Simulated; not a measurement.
# S6Ba2Ag2Br2, r2SCAN: a self-consistent calculation at fixed positions

Program: an electronic-structure code (development build), plane waves with its own PAW datasets. The cell is a known structure type with other elements put in, at an estimated volume. It was generated, and needn't be a real material.

## Input

Lengths are in Å, energies in eV and positions fractional. Keys for the starting density, mixing and convergence are left out.

```yaml
crystal:
  lattice:
    - [0.0, 4.137612, 0.0]
    - [8.936994, -2.068806, 0.0]
    - [2.00734, 0.0, -8.538242]
  atoms:
    - { symbol: S, position: [0.5, 0.0, 0.5] }
    - { symbol: S, position: [0.6764, 0.3528, 0.6986] }
    - { symbol: S, position: [0.3236, 0.6472, 0.3014] }
    - { symbol: S, position: [0.0, 0.0, 0.0] }
    - { symbol: S, position: [0.3263, 0.6526, 0.8683] }
    - { symbol: S, position: [0.6737, 0.3474, 0.1317] }
    - { symbol: Ba, position: [0.136, 0.272, 0.4315] }
    - { symbol: Ba, position: [0.864, 0.728, 0.5685] }
    - { symbol: Ag, position: [0.5138, 0.0276, 0.7911] }
    - { symbol: Ag, position: [0.4862, 0.9724, 0.2089] }
    - { symbol: Br, position: [0.1638, 0.3276, 0.9195] }
    - { symbol: Br, position: [0.8362, 0.6724, 0.0805] }
kpoints:
  mp_grid: { grid: [5, 2, 2], shift: [0.5, 0.5, 0.0] }
magnetization:
  spin_polarized: false
scf:
  occupations: { method: fermi_dirac }
  lower_state_search: "off"
hamiltonian:
  pseudopotentials: { kind: paw }
  xc: r2scan
basis:
  ecutwfc: 500
```

## Result

- Free energy: -38160.7918 eV per cell, -3180.0660 eV per atom (its zero depends on the PAW datasets)
- Energy extrapolated to zero smearing: -38160.5979 eV per cell
- Valence electrons: 108
- k-points at the start of the run: 10
- Spin: not polarised

Electrons near each atom are the smooth valence density's integral over a sphere (radii in Å: S 1.32, Ba 1.40, Ag 1.40, Br 1.40). The spheres may overlap, only waves up to 11 Å⁻¹ are summed, and the values aren't ionic charges.

| Atom | Electrons |
|---|---|
| S 1 | 5.35 |
| S 2 | 5.12 |
| S 3 | 5.12 |
| S 4 | 5.09 |
| S 5 | 5.04 |
| S 6 | 5.04 |
| Ba 7 | 7.33 |
| Ba 8 | 7.33 |
| Ag 9 | 17.88 |
| Ag 10 | 17.88 |
| Br 11 | 5.79 |
| Br 12 | 5.79 |

Long-wave Fourier components of the smooth valence density, as its integral over the cell times exp(-iG·r), in electrons:

| h k l | d, Å | Re | Im |
|---|---|---|---|
| 0 1 0 | 8.700 | 25.4 | 0.00 |
| 0 0 1 | 8.538 | 8.53 | 0.00 |
| 0 1 1 | 6.939 | 9.77 | 0.00 |
| 0 1 -1 | 5.497 | -2.14 | 0.00 |
| 0 2 0 | 4.350 | 16.5 | 0.00 |
| 0 2 1 | 4.294 | 17.5 | 0.00 |
| 0 0 2 | 4.269 | -13.8 | 0.00 |
| 0 1 2 | 4.235 | -9.95 | 0.00 |
| 1 0 0 | 4.025 | -25.9 | 0.00 |
| 1 -1 0 | 4.025 | -25.9 | 0.00 |
| 1 0 1 | 3.718 | -7.29 | 0.00 |
| 1 -1 -1 | 3.718 | -7.28 | 0.00 |
| 0 2 -1 | 3.560 | 4.16 | 0.00 |
| 0 1 -2 | 3.527 | -21.9 | 0.00 |

This state isn't known to be the ground state.
